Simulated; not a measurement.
# Cr2O6Pb2, PBE +U: a self-consistent calculation at fixed positions

Program: an electronic-structure code (development build), plane waves with its own PAW datasets. The cell is a known structure type with other elements put in, at an estimated volume. It was generated, and needn't be a real material.

## Input

Lengths are in Å, energies in eV and positions fractional. Keys for the starting density, mixing and convergence are left out.

```yaml
crystal:
  lattice:
    - [0.0, 3.81553062, 3.81553062]
    - [3.81553062, 0.0, 3.81553062]
    - [3.81553062, 3.81553062, 0.0]
  atoms:
    - { symbol: Cr, position: [0.0, 0.0, 0.0], spin: 2.0 }
    - { symbol: Cr, position: [0.5, 0.5, 0.5], spin: 2.0 }
    - { symbol: O, position: [0.75, 0.25, 0.25] }
    - { symbol: O, position: [0.25, 0.75, 0.75] }
    - { symbol: O, position: [0.25, 0.75, 0.25] }
    - { symbol: O, position: [0.75, 0.25, 0.75] }
    - { symbol: O, position: [0.25, 0.25, 0.75] }
    - { symbol: O, position: [0.75, 0.75, 0.25] }
    - { symbol: Pb, position: [0.25, 0.25, 0.25] }
    - { symbol: Pb, position: [0.75, 0.75, 0.75] }
kpoints:
  mp_grid: { grid: [4, 4, 4], shift: [0.0, 0.0, 0.0] }
magnetization:
  spin_polarized: true
scf:
  occupations: { method: fermi_dirac }
hamiltonian:
  pseudopotentials: { kind: paw }
  xc: pbe
  hubbard:
    projectors: all-electron-ortho-atomic
    sites: [{ species: Cr, l: d, u_eff: 1.75 }]
basis:
  ecutwfc: 420
```

## Result

- Free energy: -33969.9489 eV per cell, -3396.9949 eV per atom (its zero depends on the PAW datasets)
- Energy extrapolated to zero smearing: -33969.8763 eV per cell
- Valence electrons: 92
- k-points at the start of the run: 8
- Spin: collinear
- Total spin moment of the cell: about 4.0 μB

Electrons near each atom are the smooth valence density's integral over a sphere (radii in Å: Cr 1.40, O 0.95, Pb 1.40). The spheres may overlap, only waves up to 11 Å⁻¹ are summed, and the values aren't ionic charges. The spin moments are the program's own, from other spheres that don't overlap.

| Atom | Electrons | Spin moment, μB |
|---|---|---|
| Cr 1 | 14.71 | 1.84 |
| Cr 2 | 14.71 | 1.84 |
| O 3 | 5.71 | -0.07 |
| O 4 | 5.71 | -0.07 |
| O 5 | 5.71 | -0.07 |
| O 6 | 5.71 | -0.07 |
| O 7 | 5.71 | -0.07 |
| O 8 | 5.71 | -0.07 |
| Pb 9 | 11.83 | -0.03 |
| Pb 10 | 11.83 | -0.03 |

Long-wave Fourier components of the smooth valence density, as its integral over the cell times exp(-iG·r), in electrons:

| h k l | d, Å | Re | Im |
|---|---|---|---|
| 0 1 1 | 3.816 | 12.8 | 0.00 |
| 1 0 1 | 3.816 | 12.8 | 0.00 |
| 1 1 0 | 3.816 | 12.8 | 0.00 |
| 0 1 -1 | 2.698 | 22.1 | 0.00 |
| 1 0 -1 | 2.698 | 22.1 | 0.00 |
| 1 1 2 | 2.698 | 22.1 | 0.00 |
| 1 -1 0 | 2.698 | 22.1 | 0.00 |
| 1 2 1 | 2.698 | 22.1 | 0.00 |
| 2 1 1 | 2.698 | 22.1 | 0.00 |
| 0 0 2 | 2.203 | -16.2 | 0.00 |
| 0 2 0 | 2.203 | -16.2 | 0.00 |
| 2 0 0 | 2.203 | -16.2 | 0.00 |
| 2 2 2 | 2.203 | -16.2 | 0.00 |
| 0 2 2 | 1.908 | 37.2 | 0.00 |

This state isn't known to be the ground state.
